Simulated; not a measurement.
# SbF6Rb2, PBE: a self-consistent calculation at fixed positions

Program: an electronic-structure code (development build), plane waves with its own PAW datasets. The cell is a known structure type with other elements put in, at an estimated volume. It was generated, and needn't be a real material.

## Input

Lengths are in Å, energies in eV and positions fractional. Keys for the starting density, mixing and convergence are left out.

```yaml
crystal:
  lattice:
    - [0.0, 4.346872, 4.346872]
    - [4.346872, 0.0, 4.346872]
    - [4.346872, 4.346872, 0.0]
  atoms:
    - { symbol: Sb, position: [0.0, 0.0, 0.0] }
    - { symbol: F, position: [0.7603, 0.2397, 0.2397] }
    - { symbol: F, position: [0.2397, 0.7603, 0.2397] }
    - { symbol: F, position: [0.2397, 0.7603, 0.7603] }
    - { symbol: F, position: [0.7603, 0.2397, 0.7603] }
    - { symbol: F, position: [0.2397, 0.2397, 0.7603] }
    - { symbol: F, position: [0.7603, 0.7603, 0.2397] }
    - { symbol: Rb, position: [0.25, 0.25, 0.25] }
    - { symbol: Rb, position: [0.75, 0.75, 0.75] }
kpoints:
  mp_grid: { grid: [4, 4, 4], shift: [0.0, 0.0, 0.0] }
magnetization:
  spin_polarized: false
scf:
  occupations: { method: fermi_dirac }
  lower_state_search: "off"
hamiltonian:
  pseudopotentials: { kind: paw }
  xc: pbe
basis:
  ecutwfc: 420
```

## Result

- Free energy: -17875.1382 eV per cell, -1986.1265 eV per atom (its zero depends on the PAW datasets)
- Energy extrapolated to zero smearing: -17875.0830 eV per cell
- Valence electrons: 75
- k-points at the start of the run: 8
- Spin: not polarised

Electrons near each atom are the smooth valence density's integral over a sphere (radii in Å: Sb 1.40, F 0.96, Rb 1.40). The spheres may overlap, only waves up to 11 Å⁻¹ are summed, and the values aren't ionic charges.

| Atom | Electrons |
|---|---|
| Sb 1 | 13.24 |
| F 2 | 6.67 |
| F 3 | 6.67 |
| F 4 | 6.67 |
| F 5 | 6.67 |
| F 6 | 6.67 |
| F 7 | 6.67 |
| Rb 8 | 7.45 |
| Rb 9 | 7.45 |

Long-wave Fourier components of the smooth valence density, as its integral over the cell times exp(-iG·r), in electrons:

| h k l | d, Å | Re | Im |
|---|---|---|---|
| 0 0 1 | 5.019 | 14.1 | 0.00 |
| 0 1 0 | 5.019 | 14.1 | 0.00 |
| 1 0 0 | 5.019 | 14.1 | 0.00 |
| 1 1 1 | 5.019 | 14.1 | 0.00 |
| 0 1 1 | 4.347 | 11.8 | 0.00 |
| 1 0 1 | 4.347 | 11.8 | 0.00 |
| 1 1 0 | 4.347 | 11.8 | 0.00 |
| 0 1 -1 | 3.074 | 6.57 | 0.00 |
| 1 0 -1 | 3.074 | 6.57 | 0.00 |
| 1 1 2 | 3.074 | 6.57 | 0.00 |
| 1 2 1 | 3.074 | 6.57 | 0.00 |
| 1 -1 0 | 3.074 | 6.57 | 0.00 |
| 2 1 1 | 3.074 | 6.57 | 0.00 |
| 1 1 -1 | 2.621 | 7.17 | 0.00 |

This state isn't known to be the ground state.
